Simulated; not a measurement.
# Zn2V2As2, a composed functional: a self-consistent calculation at fixed positions

Program: an electronic-structure code (development build), plane waves with its own PAW datasets. The cell is a known structure type with other elements put in, at an estimated volume. It was generated, and needn't be a real material.

## Input

Lengths are in Å, energies in eV and positions fractional. Keys for the starting density, mixing and convergence are left out.

```yaml
crystal:
  lattice:
    - [3.777941, 0.0, 0.0]
    - [0.0, 3.777941, 0.0]
    - [0.0, 0.0, 6.580438]
  atoms:
    - { symbol: Zn, position: [0.0, 0.5, 0.351] }
    - { symbol: Zn, position: [0.5, 0.0, 0.649] }
    - { symbol: V, position: [0.0, 0.0, 0.0] }
    - { symbol: V, position: [0.5, 0.5, 0.0] }
    - { symbol: As, position: [0.0, 0.5, 0.727] }
    - { symbol: As, position: [0.5, 0.0, 0.273] }
kpoints:
  mp_grid: { grid: [5, 5, 3], shift: [0.0, 0.0, 0.0] }
magnetization:
  spin_polarized: false
scf:
  occupations: { method: fermi_dirac }
  lower_state_search: "off"
hamiltonian:
  pseudopotentials: { kind: paw }
  xc:
    exchange: { pbe: { weight: 1.0, kappa: 1.285, mu: 0.2236 } }
    correlation: { pbe: { weight: 1.0, beta: 0.0852 } }
basis:
  ecutwfc: 420
```

## Result

- Free energy: -22189.3931 eV per cell, -3698.2322 eV per atom (its zero depends on the PAW datasets)
- Energy extrapolated to zero smearing: -22189.3063 eV per cell
- Valence electrons: 80
- k-points at the start of the run: 12
- Spin: not polarised

Electrons near each atom are the smooth valence density's integral over a sphere (radii in Å: Zn 1.40, V 1.40, As 1.40). The spheres may overlap, only waves up to 11 Å⁻¹ are summed, and the values aren't ionic charges.

| Atom | Electrons |
|---|---|
| Zn 1 | 11.29 |
| Zn 2 | 11.29 |
| V 3 | 12.34 |
| V 4 | 12.34 |
| As 5 | 14.32 |
| As 6 | 14.32 |

Long-wave Fourier components of the smooth valence density, as its integral over the cell times exp(-iG·r), in electrons:

| h k l | d, Å | Re | Im |
|---|---|---|---|
| 0 0 1 | 6.580 | 6.51 | 0.00 |
| 0 0 2 | 3.290 | -7.81 | 0.00 |
| 0 1 1 | 3.276 | 0.00 | -6.81 |
| 0 1 -1 | 3.276 | 0.00 | 6.81 |
| 1 0 1 | 3.276 | 0.00 | 6.81 |
| 1 0 -1 | 3.276 | 0.00 | -6.81 |
| 1 1 0 | 2.671 | -19.1 | 0.00 |
| 1 -1 0 | 2.671 | -19.1 | 0.00 |
| 0 1 2 | 2.481 | 0.00 | -9.27 |
| 0 1 -2 | 2.481 | 0.00 | 9.27 |
| 1 0 2 | 2.481 | 0.00 | 9.27 |
| 1 0 -2 | 2.481 | 0.00 | -9.27 |
| 1 1 1 | 2.475 | 25.6 | 0.00 |
| 1 1 -1 | 2.475 | 25.6 | 0.00 |

This state isn't known to be the ground state.
